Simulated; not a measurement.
# Ge2BLi4, a composed functional: a self-consistent calculation at fixed positions

Program: an electronic-structure code (development build), plane waves with its own PAW datasets. The cell is strained, with displaced atoms. It was generated, and needn't be a real material.

## Input

Lengths are in Å, energies in eV and positions fractional. Keys for the starting density, mixing and convergence are left out.

```yaml
crystal:
  lattice:
    - [4.385063, -0.02956, 0.035422]
    - [-2.218132, 3.864641, -0.109169]
    - [-2.152569, 1.153482, 5.879495]
  atoms:
    - { symbol: Ge, position: [0.437557, 0.61179, 0.224601] }
    - { symbol: Ge, position: [0.251002, 0.716859, 0.796357] }
    - { symbol: B, position: [0.113109, 0.897747, 0.353088] }
    - { symbol: Li, position: [0.820706, 0.155283, 0.509026] }
    - { symbol: Li, position: [0.702648, 0.303638, 0.109845] }
    - { symbol: Li, position: [0.995356, 0.990269, 0.005088] }
    - { symbol: Li, position: [0.529266, 0.455823, 0.629219] }
kpoints:
  mp_grid: { grid: [3, 3, 2], shift: [0, 0, 0] }
magnetization:
  spin_polarized: false
scf:
  occupations: { method: fermi_dirac, width: 0.0231 }
hamiltonian:
  pseudopotentials: { kind: paw }
  xc:
    exchange: pbe
    correlation: pbe
    exx: [{ coeff: 0.273, omega: 0.861 }, { coeff: 0.073 }]
basis:
  ecutwfc: 420
```

## Result

The hybrid ran on the mesh above. Its free energy and density were then corrected to a 5×5×3 mesh, by adding the change that a PBE run showed between the two meshes.

- Free energy: -9565.1069 eV per cell, -1366.4438 eV per atom (its zero depends on the PAW datasets)
- Valence electrons: 43
- k-points at the start of the run: 10
- Spin: not polarised

Electrons near each atom are the smooth valence density's integral over a sphere (radii in Å: Ge 1.40, B 1.15, Li 1.40). The spheres may overlap, only waves up to 11 Å⁻¹ are summed, and the values aren't ionic charges.

| Atom | Electrons |
|---|---|
| Ge 1 | 12.92 |
| Ge 2 | 12.87 |
| B 3 | 2.29 |
| Li 4 | 2.70 |
| Li 5 | 2.85 |
| Li 6 | 2.98 |
| Li 7 | 2.87 |

Long-wave Fourier components of the smooth valence density, as its integral over the cell times exp(-iG·r), in electrons:

| h k l | d, Å | Re | Im |
|---|---|---|---|
| 0 0 1 | 5.922 | 4.34 | -1.96 |
| 0 1 0 | 3.797 | -8.52 | 14.7 |
| 1 -1 -1 | 3.716 | -7.54 | 14.1 |
| 1 0 0 | 3.697 | -8.33 | -11.7 |
| 1 -1 0 | 3.566 | -3.86 | 9.55 |
| 1 0 -1 | 3.497 | -6.28 | -10.9 |
| 0 1 1 | 3.469 | -4.00 | 7.85 |
| 0 1 -1 | 2.979 | 2.11 | 0.31 |
| 0 0 2 | 2.961 | -13.6 | -0.42 |
| 1 0 1 | 2.868 | 5.54 | 3.53 |
| 1 -1 -2 | 2.848 | 3.11 | -1.55 |
| 1 -1 1 | 2.655 | 3.51 | -10.2 |
| 1 0 -2 | 2.605 | 3.51 | 7.45 |
| 0 1 2 | 2.550 | 4.64 | -10.4 |

This state isn't known to be the ground state.
